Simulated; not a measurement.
# Sb2Na2Ti2O, PBE: a self-consistent calculation at fixed positions

Program: an electronic-structure code (development build), plane waves with its own PAW datasets. The cell matches entry 1521710 of the Crystallography Open Database, at 1.022 times its volume per atom.

## Input

Lengths are in Å, energies in eV and positions fractional. Keys for the starting density, mixing and convergence are left out.

```yaml
crystal:
  lattice:
    - [0.0, 4.182824, 0.0]
    - [4.182824, 0.0, 0.0]
    - [2.091412, 2.091412, -8.33922]
  atoms:
    - { symbol: Sb, position: [0.12149, 0.12149, 0.75702] }
    - { symbol: Sb, position: [0.87851, 0.87851, 0.24298] }
    - { symbol: Na, position: [0.3188, 0.3188, 0.3624] }
    - { symbol: Na, position: [0.6812, 0.6812, 0.6376] }
    - { symbol: Ti, position: [0.5, 0.0, 0.0] }
    - { symbol: Ti, position: [0.0, 0.5, 0.0] }
    - { symbol: O, position: [0.5, 0.5, 0.0] }
kpoints:
  mp_grid: { grid: [5, 5, 2], shift: [0.5, 0.5, 0.5] }
magnetization:
  spin_polarized: false
scf:
  occupations: { method: fermi_dirac }
  lower_state_search: "off"
hamiltonian:
  pseudopotentials: { kind: paw }
  xc: pbe
basis:
  ecutwfc: 420
```

## Result

- Free energy: -21513.8000 eV per cell, -3073.4000 eV per atom (its zero depends on the PAW datasets)
- Energy extrapolated to zero smearing: -21513.7411 eV per cell
- Valence electrons: 78
- k-points at the start of the run: 15
- Spin: not polarised

Electrons near each atom are the smooth valence density's integral over a sphere (radii in Å: Sb 1.40, Na 1.40, Ti 1.40, O 0.95). The spheres may overlap, only waves up to 11 Å⁻¹ are summed, and the values aren't ionic charges.

| Atom | Electrons |
|---|---|
| Sb 1 | 13.26 |
| Sb 2 | 13.26 |
| Na 3 | 8.29 |
| Na 4 | 8.29 |
| Ti 5 | 10.99 |
| Ti 6 | 10.99 |
| O 7 | 5.69 |

Long-wave Fourier components of the smooth valence density, as its integral over the cell times exp(-iG·r), in electrons:

| h k l | d, Å | Re | Im |
|---|---|---|---|
| 0 0 1 | 8.339 | 18.2 | 0.00 |
| 0 0 2 | 4.170 | -1.62 | 0.00 |
| 0 1 0 | 4.057 | 4.69 | 0.00 |
| 0 1 1 | 4.057 | 4.69 | 0.00 |
| 1 0 0 | 4.057 | 4.69 | 0.00 |
| 1 0 1 | 4.057 | 4.69 | 0.00 |
| 0 1 2 | 3.342 | -4.13 | 0.00 |
| 0 1 -1 | 3.342 | -4.13 | 0.00 |
| 1 0 2 | 3.342 | -4.13 | 0.00 |
| 1 0 -1 | 3.342 | -4.13 | 0.00 |
| 1 1 1 | 2.958 | 20.9 | 0.00 |
| 1 -1 0 | 2.958 | 20.9 | 0.00 |
| 1 1 0 | 2.788 | -17.1 | 0.00 |
| 1 1 2 | 2.788 | -17.1 | 0.00 |

This state isn't known to be the ground state.
